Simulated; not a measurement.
# Tl2Hg2N6O12, PBE: a self-consistent calculation at fixed positions

Program: an electronic-structure code (development build), plane waves with its own PAW datasets. The cell is strained, with displaced atoms. It was generated, and needn't be a real material.

## Input

Lengths are in Å, energies in eV and positions fractional. Keys for the starting density, mixing and convergence are left out.

```yaml
crystal:
  lattice:
    - [10.67532, -0.035563, 0.073662]
    - [-0.017782, 5.230199, 0.115376]
    - [0.036831, 0.115376, 5.446403]
  atoms:
    - { symbol: Tl, position: [0.992641, 0.018455, 0.997321] }
    - { symbol: Tl, position: [0.485317, 0.017998, 0.994315] }
    - { symbol: Hg, position: [0.256569, 0.473088, 0.528832] }
    - { symbol: Hg, position: [0.754852, 0.513669, 0.513326] }
    - { symbol: "N", position: [0.000656, 0.511122, 0.475081] }
    - { symbol: "N", position: [0.489351, 0.479539, 0.49978] }
    - { symbol: "N", position: [0.263728, 0.990799, 0.480958] }
    - { symbol: "N", position: [0.74625, 0.001579, 0.506551] }
    - { symbol: "N", position: [0.256629, 0.48977, 0.020027] }
    - { symbol: "N", position: [0.727924, 0.496926, 0.015556] }
    - { symbol: O, position: [0.997778, 0.254025, 0.49357] }
    - { symbol: O, position: [0.491382, 0.214968, 0.53328] }
    - { symbol: O, position: [0.985835, 0.735013, 0.519372] }
    - { symbol: O, position: [0.516075, 0.75662, 0.510377] }
    - { symbol: O, position: [0.25597, 0.984546, 0.241931] }
    - { symbol: O, position: [0.767821, 0.997128, 0.237232] }
    - { symbol: O, position: [0.238654, 0.008622, 0.775338] }
    - { symbol: O, position: [0.742893, 0.980234, 0.747832] }
    - { symbol: O, position: [0.114365, 0.507545, 0.998355] }
    - { symbol: O, position: [0.616604, 0.511997, 0.005405] }
    - { symbol: O, position: [0.382038, 0.539004, 0.013358] }
    - { symbol: O, position: [0.897029, 0.504176, 0.981815] }
kpoints:
  mp_grid: { grid: [2, 4, 4], shift: [0.0, 0.5, 0.5] }
magnetization:
  spin_polarized: false
scf:
  occupations: { method: cold, width: 0.0828 }
  lower_state_search: "off"
hamiltonian:
  pseudopotentials: { kind: paw }
  xc: pbe
basis:
  ecutwfc: 420
```

## Result

- Free energy: -59580.1095 eV per cell, -2708.1868 eV per atom (its zero depends on the PAW datasets)
- Energy extrapolated to zero smearing: -59580.1040 eV per cell
- Valence electrons: 168
- k-points at the start of the run: 16
- Spin: not polarised

Electrons near each atom are the smooth valence density's integral over a sphere (radii in Å: Tl 1.40, Hg 1.40, N 1.02, O 0.95). The spheres may overlap, only waves up to 11 Å⁻¹ are summed, and the values aren't ionic charges.

| Atom | Electrons |
|---|---|
| Tl 1 | 11.09 |
| Tl 2 | 11.12 |
| Hg 3 | 18.47 |
| Hg 4 | 18.52 |
| N 5 | 5.74 |
| N 6 | 4.99 |
| N 7 | 5.03 |
| N 8 | 5.15 |
| N 9 | 4.96 |
| N 10 | 5.33 |
| O 11 | 5.64 |
| O 12 | 5.59 |
| O 13 | 5.89 |
| O 14 | 5.47 |
| O 15 | 5.71 |
| O 16 | 5.45 |
| O 17 | 5.37 |
| O 18 | 5.70 |
| O 19 | 5.40 |
| O 20 | 5.95 |
| O 21 | 5.64 |
| O 22 | 5.31 |

Long-wave Fourier components of the smooth valence density, as its integral over the cell times exp(-iG·r), in electrons:

| h k l | d, Å | Re | Im |
|---|---|---|---|
| 1 0 0 | 10.674 | -0.50 | -0.47 |
| 0 0 1 | 5.442 | -19.7 | 4.95 |
| 2 0 0 | 5.337 | -18.5 | 6.49 |
| 0 1 0 | 5.226 | -20.6 | -0.97 |
| 1 0 1 | 4.876 | 1.13 | -3.36 |
| 1 0 -1 | 4.821 | 0.50 | -1.27 |
| 1 -1 0 | 4.707 | 3.48 | 0.06 |
| 1 1 0 | 4.681 | -6.75 | -0.52 |
| 0 1 1 | 3.854 | 20.5 | -1.32 |
| 2 0 1 | 3.837 | 23.3 | -3.13 |
| 2 0 -1 | 3.784 | 19.4 | -0.71 |
| 2 -1 0 | 3.748 | 16.4 | 2.69 |
| 2 1 0 | 3.721 | 17.2 | -0.11 |
| 0 1 -1 | 3.691 | 18.7 | 2.62 |

This state isn't known to be the ground state.
